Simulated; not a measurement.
# Ta20Sb16, r2SCAN: a self-consistent calculation at fixed positions

Program: an electronic-structure code (development build), plane waves with its own PAW datasets. The cell is disordered. It was generated, and needn't be a real material.

## Input

Lengths are in Å, energies in eV and positions fractional. Keys for the starting density, mixing and convergence are left out.

```yaml
crystal:
  lattice:
    - [9.690606, -0.696765, -1.286548]
    - [-0.23874, 8.214261, 3.218305]
    - [-2.547782, -1.783636, 9.422924]
  atoms:
    - { symbol: Ta, position: [0.922937, 0.911429, 0.03542] }
    - { symbol: Ta, position: [0.566852, 0.560493, 0.670348] }
    - { symbol: Ta, position: [0.613188, 0.47896, 0.008227] }
    - { symbol: Ta, position: [0.596122, 0.889255, 0.699097] }
    - { symbol: Ta, position: [0.815444, 0.377565, 0.887028] }
    - { symbol: Ta, position: [0.323014, 0.835888, 0.45646] }
    - { symbol: Ta, position: [0.022669, 0.692966, 0.434712] }
    - { symbol: Ta, position: [0.626115, 0.704906, 0.202181] }
    - { symbol: Ta, position: [0.374473, 0.716926, 0.92351] }
    - { symbol: Ta, position: [0.094574, 0.979564, 0.566929] }
    - { symbol: Ta, position: [0.854659, 0.963759, 0.284199] }
    - { symbol: Ta, position: [0.125697, 0.237497, 0.264785] }
    - { symbol: Ta, position: [0.781439, 0.12072, 0.483517] }
    - { symbol: Ta, position: [0.336411, 0.407265, 0.110778] }
    - { symbol: Ta, position: [0.193225, 0.455208, 0.785753] }
    - { symbol: Ta, position: [0.078405, 0.206546, 0.96243] }
    - { symbol: Ta, position: [0.871946, 0.376821, 0.269144] }
    - { symbol: Ta, position: [0.60666, 0.156247, 0.16404] }
    - { symbol: Ta, position: [0.278055, 0.971778, 0.154408] }
    - { symbol: Ta, position: [0.744208, 0.76808, 0.509383] }
    - { symbol: Sb, position: [0.017055, 0.709226, 0.724872] }
    - { symbol: Sb, position: [0.345613, 0.196102, 0.935532] }
    - { symbol: Sb, position: [0.411314, 0.43629, 0.404745] }
    - { symbol: Sb, position: [0.17161, 0.935148, 0.865578] }
    - { symbol: Sb, position: [0.904416, 0.450133, 0.589805] }
    - { symbol: Sb, position: [0.823086, 0.696231, 0.849665] }
    - { symbol: Sb, position: [0.416467, 0.018601, 0.798408] }
    - { symbol: Sb, position: [0.079658, 0.56221, 0.988249] }
    - { symbol: Sb, position: [0.08292, 0.29175, 0.543356] }
    - { symbol: Sb, position: [0.650967, 0.316579, 0.591454] }
    - { symbol: Sb, position: [0.617214, 0.392447, 0.31781] }
    - { symbol: Sb, position: [0.126132, 0.560005, 0.26161] }
    - { symbol: Sb, position: [0.476341, 0.125331, 0.377132] }
    - { symbol: Sb, position: [0.816753, 0.112865, 0.773879] }
    - { symbol: Sb, position: [0.334903, 0.174892, 0.539478] }
    - { symbol: Sb, position: [0.267994, 0.52607, 0.541097] }
kpoints:
  mp_grid: { grid: [2, 2, 2], shift: [0.0, 0.5, 0.0] }
magnetization:
  spin_polarized: false
scf:
  occupations: { method: cold, width: 0.0479 }
  lower_state_search: "off"
hamiltonian:
  pseudopotentials: { kind: paw }
  xc: r2scan
basis:
  ecutwfc: 500
```

## Result

- Free energy: -302826.1386 eV per cell, -8411.8372 eV per atom (its zero depends on the PAW datasets)
- Energy extrapolated to zero smearing: -302826.1378 eV per cell
- Valence electrons: 500
- k-points at the start of the run: 4
- Spin: not polarised

Electrons near each atom are the smooth valence density's integral over a sphere (radii in Å: Ta 1.40, Sb 1.40). The spheres may overlap, only waves up to 11 Å⁻¹ are summed, and the values aren't ionic charges.

| Atom | Electrons |
|---|---|
| Ta 1 | 10.98 |
| Ta 2 | 11.24 |
| Ta 3 | 10.95 |
| Ta 4 | 11.14 |
| Ta 5 | 11.16 |
| Ta 6 | 11.05 |
| Ta 7 | 11.19 |
| Ta 8 | 10.90 |
| Ta 9 | 11.04 |
| Ta 10 | 11.25 |
| Ta 11 | 11.06 |
| Ta 12 | 11.08 |
| Ta 13 | 11.23 |
| Ta 14 | 11.25 |
| Ta 15 | 11.37 |
| Ta 16 | 11.31 |
| Ta 17 | 11.15 |
| Ta 18 | 11.15 |
| Ta 19 | 11.06 |
| Ta 20 | 10.99 |
| Sb 21 | 13.73 |
| Sb 22 | 13.62 |
| Sb 23 | 13.73 |
| Sb 24 | 13.60 |
| Sb 25 | 13.56 |
| Sb 26 | 13.57 |
| Sb 27 | 13.53 |
| Sb 28 | 13.54 |
| Sb 29 | 13.63 |
| Sb 30 | 13.80 |
| Sb 31 | 13.81 |
| Sb 32 | 13.53 |
| Sb 33 | 13.61 |
| Sb 34 | 13.64 |
| Sb 35 | 13.69 |
| Sb 36 | 13.84 |

Long-wave Fourier components of the smooth valence density, as its integral over the cell times exp(-iG·r), in electrons:

| h k l | d, Å | Re | Im |
|---|---|---|---|
| 0 0 1 | 9.136 | -32.7 | 18.8 |
| 1 0 0 | 9.092 | 13.5 | -18.6 |
| 0 1 0 | 8.644 | -25.8 | -34.2 |
| 1 0 -1 | 7.988 | 10.8 | -29.7 |
| 0 1 1 | 6.793 | -16.8 | 26.2 |
| 1 -1 -1 | 6.546 | 6.00 | 3.92 |
| 1 -1 0 | 6.530 | -2.68 | -26.9 |
| 1 1 0 | 6.030 | -14.7 | 18.2 |
| 0 1 -1 | 5.866 | 32.2 | 3.65 |
| 1 0 1 | 5.549 | 6.11 | 5.32 |
| 1 1 -1 | 5.362 | -22.6 | -6.31 |
| 1 0 -2 | 4.811 | -6.88 | -39.9 |
| 2 0 -1 | 4.792 | 10.6 | 12.1 |
| 1 1 1 | 4.757 | 16.8 | -28.5 |

This state isn't known to be the ground state.
